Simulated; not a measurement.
# SrGaHSi, PBE: a self-consistent calculation at fixed positions

Program: an electronic-structure code (development build), plane waves with its own PAW datasets. The cell is strained, with displaced atoms. It was generated, and needn't be a real material.

## Input

Lengths are in Å, energies in eV and positions fractional. Keys for the starting density, mixing and convergence are left out.

```yaml
crystal:
  lattice:
    - [2.110793, 3.7046, -0.028093]
    - [-2.11702, 3.708195, -0.061133]
    - [0.039465, -0.061532, 5.047247]
  atoms:
    - { symbol: Sr, position: [0.003212, 0.004344, 0.986158] }
    - { symbol: Ga, position: [0.680416, 0.651689, 0.546297] }
    - { symbol: H, position: [0.670292, 0.641338, 0.8996] }
    - { symbol: Si, position: [0.317741, 0.340508, 0.441233] }
kpoints:
  mp_grid: { grid: [5, 5, 4], shift: [0.0, 0.5, 0.0] }
magnetization:
  spin_polarized: false
scf:
  occupations: { method: fermi_dirac }
  lower_state_search: "off"
hamiltonian:
  pseudopotentials: { kind: paw }
  xc: pbe
basis:
  ecutwfc: 420
```

## Result

- Free energy: -7980.5032 eV per cell, -1995.1258 eV per atom (its zero depends on the PAW datasets)
- Energy extrapolated to zero smearing: -7980.5023 eV per cell
- Valence electrons: 28
- k-points at the start of the run: 51
- Spin: not polarised

Electrons near each atom are the smooth valence density's integral over a sphere (radii in Å: Sr 1.40, Ga 1.40, H 0.66, Si 1.40). The spheres may overlap, only waves up to 11 Å⁻¹ are summed, and the values aren't ionic charges.

| Atom | Electrons |
|---|---|
| Sr 1 | 8.03 |
| Ga 2 | 12.19 |
| H 3 | 0.67 |
| Si 4 | 3.27 |

Long-wave Fourier components of the smooth valence density, as its integral over the cell times exp(-iG·r), in electrons:

| h k l | d, Å | Re | Im |
|---|---|---|---|
| 0 0 1 | 5.046 | -5.26 | 3.40 |
| 1 1 0 | 3.706 | -0.58 | -8.26 |
| 0 1 0 | 3.674 | -1.63 | 7.13 |
| 1 0 0 | 3.670 | 0.27 | 8.03 |
| 1 1 -1 | 3.022 | 6.23 | 6.76 |
| 0 1 -1 | 3.007 | 12.6 | -4.77 |
| 1 0 1 | 2.970 | 5.23 | -7.26 |
| 1 0 -1 | 2.966 | 11.4 | -5.79 |
| 1 1 1 | 2.953 | 12.0 | 5.14 |
| 0 1 1 | 2.935 | 6.83 | -7.05 |
| 0 0 2 | 2.523 | 11.0 | -2.95 |
| 1 2 0 | 2.134 | 10.5 | 0.70 |
| 2 1 0 | 2.132 | 10.5 | -0.67 |
| 1 -1 0 | 2.114 | 10.3 | -1.36 |

This state isn't known to be the ground state.
